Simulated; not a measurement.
# TmRu2Ge2, PBE: a self-consistent calculation at fixed positions

Program: an electronic-structure code (development build), plane waves with its own PAW datasets. The cell matches entry 1538033 of the Crystallography Open Database, at 0.981 times its volume per atom.

## Input

Lengths are in Å, energies in eV and positions fractional. Keys for the starting density, mixing and convergence are left out.

```yaml
crystal:
  lattice:
    - [-2.08728514, 2.08728514, 4.86652368]
    - [2.08728514, -2.08728514, 4.86652368]
    - [2.08728514, 2.08728514, -4.86652368]
  atoms:
    - { symbol: Tm, position: [0.0, 0.0, 0.0] }
    - { symbol: Ru, position: [0.75, 0.25, 0.5] }
    - { symbol: Ru, position: [0.25, 0.75, 0.5] }
    - { symbol: Ge, position: [0.375, 0.375, 0.0] }
    - { symbol: Ge, position: [0.625, 0.625, 0.0] }
kpoints:
  mp_grid: { grid: [5, 5, 6], shift: [0.0, 0.0, 0.5] }
magnetization:
  spin_polarized: true
scf:
  occupations: { method: methfessel_paxton, width: 0.2695 }
hamiltonian:
  pseudopotentials: { kind: paw }
  xc: pbe
basis:
  ecutwfc: 420
```

## Result

- Free energy: -33261.5300 eV per cell, -6652.3060 eV per atom (its zero depends on the PAW datasets)
- Energy extrapolated to zero smearing: -33261.5106 eV per cell
- Valence electrons: 83
- k-points at the start of the run: 75 (the crystal's symmetry wasn't imposed)
- Spin: collinear
- Total spin moment of the cell: about 1.5 μB

Electrons near each atom are the smooth valence density's integral over a sphere (radii in Å: Tm 1.40, Ru 1.40, Ge 1.40). The spheres may overlap, only waves up to 11 Å⁻¹ are summed, and the values aren't ionic charges. The spin moments are the program's own, from other spheres that don't overlap.

| Atom | Electrons | Spin moment, μB |
|---|---|---|
| Tm 1 | 20.84 | 1.44 |
| Ru 2 | 15.47 | 0.02 |
| Ru 3 | 15.47 | 0.02 |
| Ge 4 | 13.64 | 0.00 |
| Ge 5 | 13.64 | 0.00 |

Long-wave Fourier components of the smooth valence density, as its integral over the cell times exp(-iG·r), in electrons:

| h k l | d, Å | Re | Im |
|---|---|---|---|
| 1 1 -1 | 4.867 | -6.90 | 0.00 |
| 0 1 0 | 3.837 | 2.31 | 0.00 |
| 0 1 -1 | 3.837 | 2.31 | 0.00 |
| 1 0 0 | 3.837 | 2.31 | 0.00 |
| 1 0 -1 | 3.837 | 2.31 | 0.00 |
| 0 0 1 | 2.952 | 15.7 | 0.00 |
| 1 -1 0 | 2.952 | 15.7 | 0.00 |
| 1 2 -2 | 2.562 | 26.6 | 0.00 |
| 1 2 -1 | 2.562 | 26.6 | 0.00 |
| 2 1 -2 | 2.562 | 26.6 | 0.00 |
| 2 1 -1 | 2.562 | 26.6 | 0.00 |
| 0 2 -1 | 2.524 | 30.2 | 0.00 |
| 1 1 0 | 2.524 | 30.2 | 0.00 |
| 1 1 -2 | 2.524 | 30.2 | 0.00 |

This state isn't known to be the ground state. An open f shell has many self-consistent states, and a run often ends in a higher one.
